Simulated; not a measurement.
# GeCu2Ti4Cd, r2SCAN: a self-consistent calculation at fixed positions

Program: an electronic-structure code (development build), plane waves with its own PAW datasets. The cell is a known structure type with other elements put in, at an estimated volume. It was generated, and needn't be a real material.

## Input

Lengths are in Å, energies in eV and positions fractional. Keys for the starting density, mixing and convergence are left out.

```yaml
crystal:
  lattice:
    - [0.0, 5.269317, 0.0]
    - [5.269317, 0.0, 0.0]
    - [2.634658, 2.634658, -5.066224]
  atoms:
    - { symbol: Ge, position: [0.5, 0.5, 0.0] }
    - { symbol: Cu, position: [0.25, 0.75, 0.5] }
    - { symbol: Cu, position: [0.75, 0.25, 0.5] }
    - { symbol: Ti, position: [0.4042, 0.4042, 0.7326] }
    - { symbol: Ti, position: [0.5958, 0.1368, 0.2674] }
    - { symbol: Ti, position: [0.8632, 0.8632, 0.7326] }
    - { symbol: Ti, position: [0.1368, 0.5958, 0.2674] }
    - { symbol: Cd, position: [0.0, 0.0, 0.0] }
kpoints:
  mp_grid: { grid: [4, 4, 4], shift: [0.0, 0.0, 0.5] }
magnetization:
  spin_polarized: false
scf:
  occupations: { method: methfessel_paxton, width: 0.0103 }
  lower_state_search: "off"
hamiltonian:
  pseudopotentials: { kind: paw }
  xc: r2scan
basis:
  ecutwfc: 500
```

## Result

- Free energy: -35838.8479 eV per cell, -4479.8560 eV per atom (its zero depends on the PAW datasets)
- Energy extrapolated to zero smearing: -35838.8479 eV per cell
- Valence electrons: 120
- k-points at the start of the run: 11
- Spin: not polarised

Electrons near each atom are the smooth valence density's integral over a sphere (radii in Å: Ge 1.40, Cu 1.40, Ti 1.40, Cd 1.40). The spheres may overlap, only waves up to 11 Å⁻¹ are summed, and the values aren't ionic charges.

| Atom | Electrons |
|---|---|
| Ge 1 | 14.10 |
| Cu 2 | 19.27 |
| Cu 3 | 19.27 |
| Ti 4 | 11.36 |
| Ti 5 | 11.36 |
| Ti 6 | 11.36 |
| Ti 7 | 11.36 |
| Cd 8 | 19.29 |

Long-wave Fourier components of the smooth valence density, as its integral over the cell times exp(-iG·r), in electrons:

| h k l | d, Å | Re | Im |
|---|---|---|---|
| 0 0 1 | 5.066 | -9.34 | 0.00 |
| 0 1 0 | 4.675 | 1.52 | 0.00 |
| 1 0 0 | 4.675 | 1.52 | 0.00 |
| 0 1 1 | 4.675 | 1.52 | 0.00 |
| 1 0 1 | 4.675 | 1.52 | 0.00 |
| 1 1 1 | 3.726 | -4.97 | 0.00 |
| 1 -1 0 | 3.726 | -4.97 | 0.00 |
| 1 1 0 | 3.002 | 52.3 | 28.3 |
| 1 1 2 | 3.002 | 52.3 | -28.3 |
| 1 -1 1 | 3.002 | 52.3 | 28.3 |
| 1 -1 -1 | 3.002 | 52.3 | -28.3 |
| 0 1 2 | 2.844 | 6.31 | 0.00 |
| 0 1 -1 | 2.844 | 6.31 | 0.00 |
| 1 0 2 | 2.844 | 6.31 | 0.00 |

This state isn't known to be the ground state.
